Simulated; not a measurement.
# VC, a composed functional: a self-consistent calculation at fixed positions

Program: an electronic-structure code (development build), plane waves with its own PAW datasets. The cell is disordered. It was generated, and needn't be a real material.

## Input

Lengths are in Å, energies in eV and positions fractional. Keys for the starting density, mixing and convergence are left out.

```yaml
crystal:
  lattice:
    - [2.483438, 0.34263, 0.151034]
    - [-0.478796, 2.319798, 0.233104]
    - [-0.079288, 0.527494, 3.172312]
  atoms:
    - { symbol: V, position: [0.183845, 0.355311, 0.363893] }
    - { symbol: C, position: [0.738995, 0.676784, 0.854996] }
kpoints:
  mp_grid: { grid: [7, 8, 6], shift: [0.0, 0.0, 0.5] }
magnetization:
  spin_polarized: false
scf:
  occupations: { method: gaussian, width: 0.134 }
  lower_state_search: "off"
hamiltonian:
  pseudopotentials: { kind: paw }
  xc: { exchange: { slater: 0.46, rpbe: 0.54 }, correlation: lda }
basis:
  ecutwfc: 420
```

## Result

- Free energy: -3152.9153 eV per cell, -1576.4577 eV per atom (its zero depends on the PAW datasets)
- Energy extrapolated to zero smearing: -3152.9073 eV per cell
- Valence electrons: 17
- k-points at the start of the run: 168
- Spin: not polarised

Electrons near each atom are the smooth valence density's integral over a sphere (radii in Å: V 1.40, C 1.06). The spheres may overlap, only waves up to 11 Å⁻¹ are summed, and the values aren't ionic charges.

| Atom | Electrons |
|---|---|
| V 1 | 13.08 |
| C 2 | 3.79 |

Long-wave Fourier components of the smooth valence density, as the integral over the cell of the density times exp(-iG·r), in electrons:

| h k l | d, Å | Re | Im |
|---|---|---|---|
| 0 0 1 | 3.096 | -4.14 | -4.59 |
| 1 0 0 | 2.500 | 2.82 | -4.73 |
| 0 1 0 | 2.290 | -4.86 | -3.75 |
| 0 1 1 | 2.132 | -2.61 | 6.37 |
| 1 0 1 | 2.021 | -6.56 | 2.42 |
| 1 0 -1 | 1.877 | 2.93 | 5.42 |
| 1 -1 0 | 1.758 | 3.06 | 3.87 |
| 0 1 -1 | 1.644 | 4.55 | 0.79 |
| 1 -1 -1 | 1.639 | -4.02 | -1.58 |
| 1 1 0 | 1.627 | -4.65 | 0.72 |
| 1 1 1 | 1.606 | 3.35 | 1.78 |
| 0 0 2 | 1.548 | -0.58 | 4.37 |
| 0 1 2 | 1.478 | 2.86 | -2.04 |
| 1 -1 1 | 1.439 | 1.51 | -3.07 |

This state isn't known to be the ground state.
